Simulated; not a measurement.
# Ta2S4Sn2, PBE: a self-consistent calculation at fixed positions

Program: an electronic-structure code (development build), plane waves with its own PAW datasets. The cell matches entry 1524322 of the Crystallography Open Database, at 1.048 times its volume per atom.

## Input

Lengths are in Å, energies in eV and positions fractional. Keys for the starting density, mixing and convergence are left out.

```yaml
crystal:
  lattice:
    - [1.675038, 2.901249, 0.0]
    - [-1.675038, 2.901249, 0.0]
    - [0.0, 0.0, 17.674749]
  atoms:
    - { symbol: Ta, position: [0.3333, 0.3334, 0.25] }
    - { symbol: Ta, position: [0.6666, 0.6667, 0.75] }
    - { symbol: S, position: [0.0, 0.0, 0.16] }
    - { symbol: S, position: [0.0, 0.0, 0.66] }
    - { symbol: S, position: [0.0, 0.0, 0.34] }
    - { symbol: S, position: [0.0, 0.0, 0.84] }
    - { symbol: Sn, position: [0.0, 0.0, 0.0] }
    - { symbol: Sn, position: [0.0, 0.0, 0.5] }
kpoints:
  mp_grid: { grid: [6, 6, 1], shift: [0.0, 0.0, 0.5] }
magnetization:
  spin_polarized: false
scf:
  occupations: { method: fermi_dirac }
  lower_state_search: "off"
hamiltonian:
  pseudopotentials: { kind: paw }
  xc: pbe
basis:
  ecutwfc: 420
```

## Result

- Free energy: -35528.1663 eV per cell, -4441.0208 eV per atom (its zero depends on the PAW datasets)
- Energy extrapolated to zero smearing: -35528.1049 eV per cell
- Valence electrons: 78
- k-points at the start of the run: 13
- Spin: not polarised

Electrons near each atom are the smooth valence density's integral over a sphere (radii in Å: Ta 1.40, S 1.32, Sn 1.40). The spheres may overlap, only waves up to 11 Å⁻¹ are summed, and the values aren't ionic charges.

| Atom | Electrons |
|---|---|
| Ta 1 | 11.27 |
| Ta 2 | 11.27 |
| S 3 | 5.49 |
| S 4 | 5.49 |
| S 5 | 5.49 |
| S 6 | 5.49 |
| Sn 7 | 12.07 |
| Sn 8 | 12.07 |

Long-wave Fourier components of the smooth valence density, as its integral over the cell times exp(-iG·r), in electrons:

| h k l | d, Å | Re | Im |
|---|---|---|---|
| 0 0 2 | 8.837 | -7.18 | 0.00 |
| 0 0 4 | 4.419 | 28.9 | 0.00 |
| 0 0 6 | 2.946 | 13.3 | 0.00 |
| 0 1 0 | 2.901 | 19.2 | 0.00 |
| 1 0 0 | 2.901 | 19.2 | 0.00 |
| 1 1 0 | 2.901 | 19.3 | 0.00 |
| 0 1 1 | 2.863 | -10.7 | 0.00 |
| 0 1 -1 | 2.863 | 10.7 | 0.00 |
| 1 0 1 | 2.863 | -10.7 | 0.00 |
| 1 0 -1 | 2.863 | 10.7 | 0.00 |
| 1 1 1 | 2.863 | 10.7 | 0.00 |
| 1 1 -1 | 2.863 | -10.7 | 0.00 |
| 0 1 2 | 2.756 | 17.0 | 0.00 |
| 0 1 -2 | 2.756 | 17.0 | 0.00 |

This state isn't known to be the ground state.
